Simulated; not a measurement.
# PdLi2O2, HSE06: a self-consistent calculation at fixed positions

Program: an electronic-structure code (development build), plane waves with its own PAW datasets. The cell is strained, with displaced atoms. It was generated, and needn't be a real material.

## Input

Lengths are in Å, energies in eV and positions fractional. Keys for the starting density, mixing and convergence are left out.

```yaml
crystal:
  lattice:
    - [0.008853, 2.939136, -0.013061]
    - [3.720483, 0.01113, -0.019887]
    - [1.889538, 1.495666, -4.682509]
  atoms:
    - { symbol: Pd, position: [0.080392, 0.032303, 0.986874] }
    - { symbol: Li, position: [0.195796, 0.211799, 0.508856] }
    - { symbol: Li, position: [0.756894, 0.77537, 0.536067] }
    - { symbol: O, position: [0.62727, 0.127418, 0.719863] }
    - { symbol: O, position: [0.321308, 0.842993, 0.32135] }
kpoints:
  mp_grid: { grid: [4, 3, 3], shift: [0, 0, 0] }
magnetization:
  spin_polarized: false
scf:
  occupations: { method: fermi_dirac, width: 0.0235 }
hamiltonian:
  pseudopotentials: { kind: paw }
  xc: hse06
basis:
  ecutwfc: 420
```

## Result

The hybrid ran on the mesh above. Its free energy and density were then corrected to a 6×5×4 mesh, by adding the change that a PBE run showed between the two meshes.

- Free energy: -8519.2737 eV per cell, -1703.8547 eV per atom (its zero depends on the PAW datasets)
- Valence electrons: 36
- k-points at the start of the run: 19
- Spin: not polarised

Electrons near each atom are the smooth valence density's integral over a sphere (radii in Å: Pd 1.40, Li 1.40, O 0.95). The spheres may overlap, only waves up to 11 Å⁻¹ are summed, and the values aren't ionic charges.

| Atom | Electrons |
|---|---|
| Pd 1 | 17.98 |
| Li 2 | 4.74 |
| Li 3 | 4.67 |
| O 4 | 5.93 |
| O 5 | 5.76 |

Long-wave Fourier components of the smooth valence density, as the integral over the cell of the density times exp(-iG·r), in electrons:

| h k l | d, Å | Re | Im |
|---|---|---|---|
| 0 0 1 | 4.666 | 6.70 | 2.25 |
| 0 1 1 | 3.469 | 16.8 | -1.63 |
| 0 1 0 | 3.443 | 19.3 | -1.91 |
| 1 0 1 | 2.810 | 3.88 | -4.68 |
| 1 0 0 | 2.796 | 5.48 | -6.02 |
| 0 1 2 | 2.399 | 3.27 | 0.60 |
| 0 1 -1 | 2.374 | 1.56 | -4.28 |
| 0 0 2 | 2.333 | 6.61 | 2.15 |
| 1 1 1 | 2.313 | 2.99 | -6.05 |
| 1 -1 0 | 2.300 | 4.65 | -2.81 |
| 1 0 2 | 2.146 | 15.3 | -3.52 |
| 1 0 -1 | 2.127 | 12.7 | -2.87 |
| 1 1 2 | 2.083 | 6.42 | -3.84 |
| 1 -1 1 | 2.063 | 6.11 | -1.68 |

This state isn't known to be the ground state.
